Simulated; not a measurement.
# Cu2Bi2Ba2, PBE0: a self-consistent calculation at fixed positions

Program: an electronic-structure code (development build), plane waves with its own PAW datasets. The cell matches entry 1527798 of the Crystallography Open Database, at 1.045 times its volume per atom.

## Input

Lengths are in Å, energies in eV and positions fractional. Keys for the starting density, mixing and convergence are left out.

```yaml
crystal:
  lattice:
    - [4.796332, 0.0, 0.0]
    - [-2.398166, 4.153749, 0.0]
    - [0.0, 0.0, 9.578455]
  atoms:
    - { symbol: Cu, position: [0.3333, 0.6667, 0.75], spin: 1.0 }
    - { symbol: Cu, position: [0.6666, 0.3333, 0.25], spin: -1.0 }
    - { symbol: Bi, position: [0.3333, 0.6667, 0.25], spin: 0.0 }
    - { symbol: Bi, position: [0.6666, 0.3333, 0.75], spin: 0.0 }
    - { symbol: Ba, position: [0.0, 0.0, 0.0], spin: 0.0 }
    - { symbol: Ba, position: [0.0, 0.0, 0.5], spin: 0.0 }
kpoints:
  mp_grid: { grid: [3, 3, 1], shift: [0, 0, 0] }
magnetization:
  spin_polarized: true
scf:
  occupations: { method: fermi_dirac, width: 0.0209 }
hamiltonian:
  pseudopotentials: { kind: paw }
  xc: pbe0
basis:
  ecutwfc: 420
```

## Result

The hybrid ran on the mesh above. Its free energy and density were then corrected to a 4×4×2 mesh, by adding the change that a PBE run showed between the two meshes.

- Free energy: -49953.6682 eV per cell, -8325.6114 eV per atom (its zero depends on the PAW datasets)
- Valence electrons: 88
- k-points at the start of the run: 5
- Spin: collinear, with every site's spin moment under 0.01 μB

Electrons near each atom are the smooth valence density's integral over a sphere (radii in Å: Cu 1.40, Bi 1.40, Ba 1.40). The spheres may overlap, only waves up to 11 Å⁻¹ are summed, and the values aren't ionic charges.

| Atom | Electrons |
|---|---|
| Cu 1 | 18.35 |
| Cu 2 | 18.35 |
| Bi 3 | 13.00 |
| Bi 4 | 13.00 |
| Ba 5 | 7.36 |
| Ba 6 | 7.36 |

Long-wave Fourier components of the smooth valence density, as the integral over the cell of the density times exp(-iG·r), in electrons:

| h k l | d, Å | Re | Im |
|---|---|---|---|
| 0 0 2 | 4.789 | -44.7 | 0.00 |
| 0 1 0 | 4.154 | -16.2 | 0.00 |
| 1 0 0 | 4.154 | -16.3 | -0.01 |
| 1 -1 0 | 4.154 | -16.3 | -0.01 |
| 0 1 1 | 3.811 | -10.5 | 0.00 |
| 0 1 -1 | 3.811 | 10.5 | 0.00 |
| 1 0 1 | 3.811 | 10.5 | 0.00 |
| 1 0 -1 | 3.811 | -10.5 | 0.00 |
| 1 -1 1 | 3.811 | -10.5 | 0.00 |
| 1 -1 -1 | 3.811 | 10.5 | 0.00 |
| 0 1 2 | 3.138 | 30.6 | 0.00 |
| 0 1 -2 | 3.138 | 30.6 | 0.00 |
| 1 0 2 | 3.138 | 30.6 | 0.01 |
| 1 0 -2 | 3.138 | 30.6 | 0.01 |

This state isn't known to be the ground state.
